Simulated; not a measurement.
# RhMn3NNi2Se2Tl, r2SCAN +U: a self-consistent calculation at fixed positions

Program: an electronic-structure code (development build), plane waves with its own PAW datasets. The cell is a stack of two films. It was generated, and needn't be a real material.

## Input

Lengths are in Å, energies in eV and positions fractional. Keys for the starting density, mixing and convergence are left out.

```yaml
crystal:
  lattice:
    - [3.954681, 0.004206, 0.0123]
    - [-0.004206, -3.953658, 0.005479]
    - [0.035013, -0.015596, 11.243237]
  atoms:
    - { symbol: Rh, position: [0.220795, 0.257267, 0.28419] }
    - { symbol: Mn, position: [0.242688, 0.734324, 0.089614] }
    - { symbol: Mn, position: [0.684791, 0.829786, 0.273529] }
    - { symbol: Mn, position: [0.698266, 0.281638, 0.117618] }
    - { symbol: "N", position: [0.66999, 0.757206, 0.093866] }
    - { symbol: Ni, position: [0.097778, 0.426839, 0.76135] }
    - { symbol: Ni, position: [0.654745, 0.938427, 0.77822] }
    - { symbol: Se, position: [0.05801, 0.899008, 0.6615] }
    - { symbol: Se, position: [0.534028, 0.449149, 0.889773] }
    - { symbol: Tl, position: [0.558878, 0.358051, 0.482603] }
kpoints:
  mp_grid: { grid: [5, 5, 2], shift: [0.5, 0.5, 0.0] }
magnetization:
  spin_polarized: false
scf:
  occupations: { method: fermi_dirac }
  lower_state_search: "off"
hamiltonian:
  pseudopotentials: { kind: paw }
  xc: r2scan
  hubbard:
    projectors: atomic
    sites:
      - { species: Mn, l: d, u_eff: 4.6 }
      - { species: Ni, l: d, u_eff: 4.14 }
basis:
  ecutwfc: 500
```

## Result

- Free energy: -52597.1992 eV per cell, -5259.7199 eV per atom (its zero depends on the PAW datasets)
- Energy extrapolated to zero smearing: -52597.0749 eV per cell
- Valence electrons: 148
- k-points at the start of the run: 26
- Spin: not polarised

Electrons near each atom are the smooth valence density's integral over a sphere (radii in Å: Rh 1.40, Mn 1.40, N 1.02, Ni 1.38, Se 1.40, Tl 1.40). The spheres may overlap, only waves up to 11 Å⁻¹ are summed, and the values aren't ionic charges.

| Atom | Electrons |
|---|---|
| Rh 1 | 16.24 |
| Mn 2 | 15.04 |
| Mn 3 | 14.41 |
| Mn 4 | 14.77 |
| N 5 | 5.09 |
| Ni 6 | 17.96 |
| Ni 7 | 18.02 |
| Se 8 | 15.43 |
| Se 9 | 15.19 |
| Tl 10 | 11.23 |

Eigenvalues of the Hubbard occupation matrices (for one spin):

- Mn 2 3d: 0.08 0.48 0.79 0.81 0.97
- Mn 3 3d: 0.10 0.12 0.88 0.93 0.95
- Mn 4 3d: 0.16 0.20 0.80 0.94 0.96
- Ni 6 3d: 0.85 0.89 0.93 0.95 0.96
- Ni 7 3d: 0.86 0.89 0.92 0.96 0.96

Long-wave Fourier components of the smooth valence density, as its integral over the cell times exp(-iG·r), in electrons:

| h k l | d, Å | Re | Im |
|---|---|---|---|
| 0 0 1 | 11.243 | 17.3 | 5.93 |
| 0 0 2 | 5.622 | -42.7 | -7.75 |
| 1 0 0 | 3.955 | -12.4 | 6.18 |
| 0 1 0 | 3.954 | -5.09 | -2.69 |
| 0 0 3 | 3.748 | -9.21 | -22.3 |
| 1 0 1 | 3.738 | -11.4 | 17.6 |
| 0 1 1 | 3.733 | -15.6 | 4.83 |
| 0 1 -1 | 3.727 | -5.79 | 7.08 |
| 1 0 -1 | 3.723 | -12.0 | -7.38 |
| 1 0 2 | 3.244 | -20.5 | -18.7 |
| 0 1 2 | 3.238 | -1.19 | -14.6 |
| 0 1 -2 | 3.230 | -29.7 | 11.0 |
| 1 0 -2 | 3.225 | -11.5 | 19.0 |
| 0 0 4 | 2.811 | 9.08 | -22.6 |

This state isn't known to be the ground state.
